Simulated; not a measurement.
# Rh3LuB, PBE0: a self-consistent calculation at fixed positions

Program: an electronic-structure code (development build), plane waves with its own PAW datasets. The cell is strained, with displaced atoms. It was generated, and needn't be a real material.

## Input

Lengths are in Å, energies in eV and positions fractional. Keys for the starting density, mixing and convergence are left out.

```yaml
crystal:
  lattice:
    - [4.101994, 0.00228, 0.003453]
    - [0.00228, 4.119221, -0.003297]
    - [0.003453, -0.003297, 4.108531]
  atoms:
    - { symbol: Rh, position: [0.005343, 0.491498, 0.51584] }
    - { symbol: Rh, position: [0.503423, 0.99618, 0.503167] }
    - { symbol: Rh, position: [0.506676, 0.489545, 0.010035] }
    - { symbol: Lu, position: [0.003006, 0.013263, 0.004094] }
    - { symbol: B, position: [0.484099, 0.512317, 0.49149] }
kpoints:
  mp_grid: { grid: [3, 3, 3], shift: [0, 0, 0] }
magnetization:
  spin_polarized: false
scf:
  occupations: { method: fermi_dirac }
hamiltonian:
  pseudopotentials: { kind: paw }
  xc: pbe0
basis:
  ecutwfc: 420
```

## Result

The hybrid ran on the mesh above. Its free energy and density were then corrected to a 5×5×5 mesh, by adding the change that a PBE run showed between the two meshes.

- Free energy: -34103.3186 eV per cell, -6820.6637 eV per atom (its zero depends on the PAW datasets)
- Valence electrons: 79
- k-points at the start of the run: 14
- Spin: not polarised

Electrons near each atom are the smooth valence density's integral over a sphere (radii in Å: Rh 1.40, Lu 1.40, B 1.15). The spheres may overlap, only waves up to 11 Å⁻¹ are summed, and the values aren't ionic charges.

| Atom | Electrons |
|---|---|
| Rh 1 | 16.64 |
| Rh 2 | 16.62 |
| Rh 3 | 16.63 |
| Lu 4 | 22.98 |
| B 5 | 3.65 |

Long-wave Fourier components of the smooth valence density, as its integral over the cell times exp(-iG·r), in electrons:

| h k l | d, Å | Re | Im |
|---|---|---|---|
| 0 1 0 | 4.119 | 4.86 | -2.77 |
| 0 0 1 | 4.109 | 4.91 | 0.11 |
| 1 0 0 | 4.102 | 4.90 | -0.19 |
| 0 1 -1 | 2.911 | 7.60 | -1.40 |
| 1 1 0 | 2.908 | 7.58 | -1.68 |
| 0 1 1 | 2.907 | 7.54 | -2.42 |
| 1 0 1 | 2.905 | 7.77 | 1.54 |
| 1 -1 0 | 2.905 | 7.59 | 1.62 |
| 1 0 -1 | 2.900 | 7.67 | -0.75 |
| 1 -1 1 | 2.375 | 38.7 | -3.22 |
| 1 1 1 | 2.374 | 38.9 | -3.10 |
| 1 1 -1 | 2.374 | 38.9 | 0.84 |
| 1 -1 -1 | 2.369 | 38.9 | 0.71 |
| 0 2 0 | 2.060 | 34.0 | -0.25 |

This state isn't known to be the ground state.
